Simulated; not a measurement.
# Cr8Ti4, BLYP: a self-consistent calculation at fixed positions

Program: an electronic-structure code (development build), plane waves with its own PAW datasets. The cell is strained, with displaced atoms. It was generated, and needn't be a real material.

## Input

Lengths are in Å, energies in eV and positions fractional. Keys for the starting density, mixing and convergence are left out.

```yaml
crystal:
  lattice:
    - [4.805268, -0.14283, -0.013388]
    - [-2.526329, 4.478725, 0.007423]
    - [-0.02173, 0.001365, 8.128154]
  atoms:
    - { symbol: Cr, position: [0.846849, 0.665298, 0.253283] }
    - { symbol: Cr, position: [0.154009, 0.798124, 0.737083] }
    - { symbol: Cr, position: [0.305814, 0.10425, 0.24392] }
    - { symbol: Cr, position: [0.157179, 0.358707, 0.754503] }
    - { symbol: Cr, position: [0.837053, 0.171312, 0.24241] }
    - { symbol: Cr, position: [0.661409, 0.85229, 0.757431] }
    - { symbol: Cr, position: [0.006035, 0.02072, 0.001264] }
    - { symbol: Cr, position: [0.995432, 0.009697, 0.490888] }
    - { symbol: Ti, position: [0.361343, 0.665948, 0.066209] }
    - { symbol: Ti, position: [0.650083, 0.334923, 0.569786] }
    - { symbol: Ti, position: [0.360604, 0.682921, 0.440571] }
    - { symbol: Ti, position: [0.660515, 0.316774, 0.914387] }
kpoints:
  mp_grid: { grid: [5, 4, 3], shift: [0.0, 0.0, 0.0] }
magnetization:
  spin_polarized: false
scf:
  occupations: { method: gaussian, width: 0.0705 }
  lower_state_search: "off"
hamiltonian:
  pseudopotentials: { kind: paw }
  xc: blyp
basis:
  ecutwfc: 420
```

## Result

- Free energy: -37100.0157 eV per cell, -3091.6680 eV per atom (its zero depends on the PAW datasets)
- Energy extrapolated to zero smearing: -37099.9979 eV per cell
- Valence electrons: 160
- k-points at the start of the run: 31
- Spin: not polarised

Electrons near each atom are the smooth valence density's integral over a sphere (radii in Å: Cr 1.40, Ti 1.40). The spheres may overlap, only waves up to 11 Å⁻¹ are summed, and the values aren't ionic charges.

| Atom | Electrons |
|---|---|
| Cr 1 | 13.80 |
| Cr 2 | 13.82 |
| Cr 3 | 13.98 |
| Cr 4 | 13.85 |
| Cr 5 | 13.78 |
| Cr 6 | 13.87 |
| Cr 7 | 13.80 |
| Cr 8 | 13.74 |
| Ti 9 | 10.89 |
| Ti 10 | 10.90 |
| Ti 11 | 10.91 |
| Ti 12 | 10.93 |

Long-wave Fourier components of the smooth valence density, as its integral over the cell times exp(-iG·r), in electrons:

| h k l | d, Å | Re | Im |
|---|---|---|---|
| 0 0 1 | 8.128 | 0.10 | 0.98 |
| 0 1 0 | 4.402 | 17.6 | 1.87 |
| 1 -1 0 | 4.320 | 9.66 | 4.08 |
| 1 0 0 | 4.115 | 15.7 | 0.19 |
| 0 0 2 | 4.064 | -21.7 | -0.02 |
| 0 1 1 | 3.871 | -3.51 | -9.69 |
| 0 1 -1 | 3.870 | 5.02 | 3.86 |
| 1 -1 -1 | 3.822 | 9.98 | 6.86 |
| 1 -1 1 | 3.807 | -9.04 | -0.89 |
| 1 0 -1 | 3.678 | -4.73 | 2.78 |
| 1 0 1 | 3.665 | 4.95 | -2.52 |
| 0 1 2 | 2.986 | 1.47 | -2.69 |
| 0 1 -2 | 2.986 | -0.17 | -3.46 |
| 1 -1 -2 | 2.967 | 9.83 | 1.97 |

This state isn't known to be the ground state.
